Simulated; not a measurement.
# La2Si2Ge6, PBE: a self-consistent calculation at fixed positions

Program: an electronic-structure code (development build), plane waves with its own PAW datasets. The cell is a known structure type with other elements put in, then strained and with its atoms displaced. It was generated, and needn't be a real material.

## Input

Lengths are in Å, energies in eV and positions fractional. Keys for the starting density, mixing and convergence are left out.

```yaml
crystal:
  lattice:
    - [3.16046, 5.459301, -0.013616]
    - [-3.110416, 5.430408, -0.000762]
    - [-0.011953, -0.007719, 5.844536]
  atoms:
    - { symbol: La, position: [0.318761, 0.305143, 0.780965] }
    - { symbol: La, position: [0.668073, 0.664765, 0.277144] }
    - { symbol: Si, position: [0.023239, 0.03272, 0.042257] }
    - { symbol: Si, position: [0.958437, 0.023909, 0.504016] }
    - { symbol: Ge, position: [0.190782, 0.167518, 0.26216] }
    - { symbol: Ge, position: [0.744308, 0.417868, 0.757938] }
    - { symbol: Ge, position: [0.63231, 0.1793, 0.245373] }
    - { symbol: Ge, position: [0.835098, 0.772259, 0.728887] }
    - { symbol: Ge, position: [0.212342, 0.610786, 0.28054] }
    - { symbol: Ge, position: [0.389695, 0.786824, 0.804602] }
kpoints:
  mp_grid: { grid: [4, 4, 3], shift: [0.0, 0.0, 0.0] }
magnetization:
  spin_polarized: false
scf:
  occupations: { method: fermi_dirac }
  lower_state_search: "off"
hamiltonian:
  pseudopotentials: { kind: paw }
  xc: pbe
basis:
  ecutwfc: 420
```

## Result

- Free energy: -39541.2933 eV per cell, -3954.1293 eV per atom (its zero depends on the PAW datasets)
- Energy extrapolated to zero smearing: -39541.1967 eV per cell
- Valence electrons: 114
- k-points at the start of the run: 26
- Spin: not polarised

Electrons near each atom are the smooth valence density's integral over a sphere (radii in Å: La 1.40, Si 1.40, Ge 1.40). The spheres may overlap, only waves up to 11 Å⁻¹ are summed, and the values aren't ionic charges.

| Atom | Electrons |
|---|---|
| La 1 | 8.27 |
| La 2 | 8.32 |
| Si 3 | 3.69 |
| Si 4 | 3.48 |
| Ge 5 | 13.28 |
| Ge 6 | 13.16 |
| Ge 7 | 13.11 |
| Ge 8 | 13.01 |
| Ge 9 | 12.88 |
| Ge 10 | 13.11 |

Long-wave Fourier components of the smooth valence density, as its integral over the cell times exp(-iG·r), in electrons:

| h k l | d, Å | Re | Im |
|---|---|---|---|
| 0 0 1 | 5.845 | 0.30 | -1.32 |
| 1 0 0 | 5.456 | -6.31 | 0.73 |
| 1 1 0 | 5.445 | 0.49 | -2.90 |
| 0 1 0 | 5.413 | -5.42 | 2.61 |
| 1 0 -1 | 3.998 | 11.6 | -0.80 |
| 1 1 -1 | 3.989 | -11.7 | -2.98 |
| 1 1 1 | 3.979 | 16.3 | -6.68 |
| 1 0 1 | 3.978 | -21.0 | -4.64 |
| 0 1 1 | 3.976 | -16.3 | -8.13 |
| 0 1 -1 | 3.967 | 19.5 | 6.02 |
| 2 1 0 | 3.154 | -8.83 | 4.80 |
| 1 -1 0 | 3.135 | -0.22 | -4.97 |
| 1 2 0 | 3.129 | -5.00 | -0.40 |
| 0 0 2 | 2.922 | -59.0 | 11.1 |

This state isn't known to be the ground state.
